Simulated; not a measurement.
# PrSe, PBE: a self-consistent calculation at fixed positions

Program: an electronic-structure code (development build), plane waves with its own PAW datasets. The cell matches entry 1541613 of the Crystallography Open Database, at 1.022 times its volume per atom.

## Input

Lengths are in Å, energies in eV and positions fractional. Keys for the starting density, mixing and convergence are left out.

```yaml
crystal:
  lattice:
    - [0.0, 2.995683, 2.995683]
    - [2.995683, 0.0, 2.995683]
    - [2.995683, 2.995683, 0.0]
  atoms:
    - { symbol: Pr, position: [0.0, 0.0, 0.0] }
    - { symbol: Se, position: [0.5, 0.5, 0.5] }
kpoints:
  mp_grid: { grid: [5, 5, 5], shift: [0.0, 0.0, 0.0] }
magnetization:
  spin_polarized: false
scf:
  occupations: { method: fermi_dirac }
  lower_state_search: "off"
hamiltonian:
  pseudopotentials: { kind: paw }
  xc: pbe
basis:
  ecutwfc: 420
```

## Result

- Free energy: -12406.9690 eV per cell, -6203.4845 eV per atom (its zero depends on the PAW datasets)
- Energy extrapolated to zero smearing: -12406.7433 eV per cell
- Valence electrons: 29
- k-points at the start of the run: 10
- Spin: not polarised

Electrons near each atom are the smooth valence density's integral over a sphere (radii in Å: Pr 1.40, Se 1.40). The spheres may overlap, only waves up to 11 Å⁻¹ are summed, and the values aren't ionic charges.

| Atom | Electrons |
|---|---|
| Pr 1 | 10.43 |
| Se 2 | 15.19 |

Long-wave Fourier components of the smooth valence density, as its integral over the cell times exp(-iG·r), in electrons:

| h k l | d, Å | Re | Im |
|---|---|---|---|
| 0 0 1 | 3.459 | -5.16 | 0.00 |
| 0 1 0 | 3.459 | -5.16 | 0.00 |
| 1 0 0 | 3.459 | -5.16 | 0.00 |
| 1 1 1 | 3.459 | -5.16 | 0.00 |
| 0 1 1 | 2.996 | 16.5 | 0.00 |
| 1 0 1 | 2.996 | 16.5 | 0.00 |
| 1 1 0 | 2.996 | 16.5 | 0.00 |
| 0 1 -1 | 2.118 | 11.1 | 0.00 |
| 1 0 -1 | 2.118 | 11.1 | 0.00 |
| 1 1 2 | 2.118 | 11.1 | 0.00 |
| 1 2 1 | 2.118 | 11.1 | 0.00 |
| 1 -1 0 | 2.118 | 11.1 | 0.00 |
| 2 1 1 | 2.118 | 11.1 | 0.00 |
| 0 1 2 | 1.806 | -5.20 | 0.00 |

This state isn't known to be the ground state.
